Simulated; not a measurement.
# Cr8Mo4, a composed functional: a self-consistent calculation at fixed positions

Program: an electronic-structure code (development build), plane waves with its own PAW datasets. The cell is a known structure type with other elements put in, at an estimated volume. It was generated, and needn't be a real material.

## Input

Lengths are in Å, energies in eV and positions fractional. Keys for the starting density, mixing and convergence are left out.

```yaml
crystal:
  lattice:
    - [2.494449, 4.320511, 0.0]
    - [-2.494449, 4.320511, 0.0]
    - [0.0, 0.0, 8.089603]
  atoms:
    - { symbol: Cr, position: [0.829, 0.829, 0.25] }
    - { symbol: Cr, position: [0.171, 0.658, 0.75] }
    - { symbol: Cr, position: [0.342, 0.829, 0.25] }
    - { symbol: Cr, position: [0.171, 0.171, 0.75] }
    - { symbol: Cr, position: [0.829, 0.342, 0.25] }
    - { symbol: Cr, position: [0.658, 0.171, 0.75] }
    - { symbol: Mo, position: [0.3333, 0.3334, 0.057] }
    - { symbol: Mo, position: [0.6666, 0.6667, 0.557] }
    - { symbol: Mo, position: [0.3333, 0.3334, 0.443] }
    - { symbol: Mo, position: [0.6667, 0.6667, 0.943] }
    - { symbol: Cr, position: [0.0, 0.0, 0.0] }
    - { symbol: Cr, position: [0.0, 0.0, 0.5] }
kpoints:
  mp_grid: { grid: [4, 4, 3], shift: [0.0, 0.0, 0.5] }
magnetization:
  spin_polarized: false
scf:
  occupations: { method: fermi_dirac }
  lower_state_search: "off"
hamiltonian:
  pseudopotentials: { kind: paw }
  xc: { exchange: r2scan, correlation: pbesol }
basis:
  ecutwfc: 500
```

## Result

- Free energy: -46984.2841 eV per cell, -3915.3570 eV per atom (its zero depends on the PAW datasets)
- Energy extrapolated to zero smearing: -46983.9843 eV per cell
- Valence electrons: 168
- k-points at the start of the run: 17
- Spin: not polarised

Electrons near each atom are the smooth valence density's integral over a sphere (radii in Å: Cr 1.40, Mo 1.40). The spheres may overlap, only waves up to 11 Å⁻¹ are summed, and the values aren't ionic charges.

| Atom | Electrons |
|---|---|
| Cr 1 | 13.74 |
| Cr 2 | 13.74 |
| Cr 3 | 13.74 |
| Cr 4 | 13.74 |
| Cr 5 | 13.74 |
| Cr 6 | 13.74 |
| Mo 7 | 12.41 |
| Mo 8 | 12.41 |
| Mo 9 | 12.41 |
| Mo 10 | 12.41 |
| Cr 11 | 13.71 |
| Cr 12 | 13.71 |

Long-wave Fourier components of the smooth valence density, as its integral over the cell times exp(-iG·r), in electrons:

| h k l | d, Å | Re | Im |
|---|---|---|---|
| 0 1 0 | 4.321 | 11.4 | 0.01 |
| 1 1 0 | 4.321 | 11.4 | 0.00 |
| 1 0 0 | 4.321 | 11.4 | 0.00 |
| 0 0 2 | 4.045 | -14.4 | 0.00 |
| 0 1 1 | 3.811 | 8.36 | 0.00 |
| 0 1 -1 | 3.811 | -8.36 | 0.00 |
| 1 0 1 | 3.811 | 8.36 | 0.00 |
| 1 0 -1 | 3.811 | -8.35 | 0.00 |
| 1 1 1 | 3.811 | -8.36 | 0.00 |
| 1 1 -1 | 3.811 | 8.35 | 0.00 |
| 0 1 2 | 2.953 | -0.35 | 0.00 |
| 0 1 -2 | 2.953 | -0.35 | 0.00 |
| 1 0 2 | 2.953 | -0.35 | 0.00 |
| 1 0 -2 | 2.953 | -0.34 | 0.00 |

This state isn't known to be the ground state.
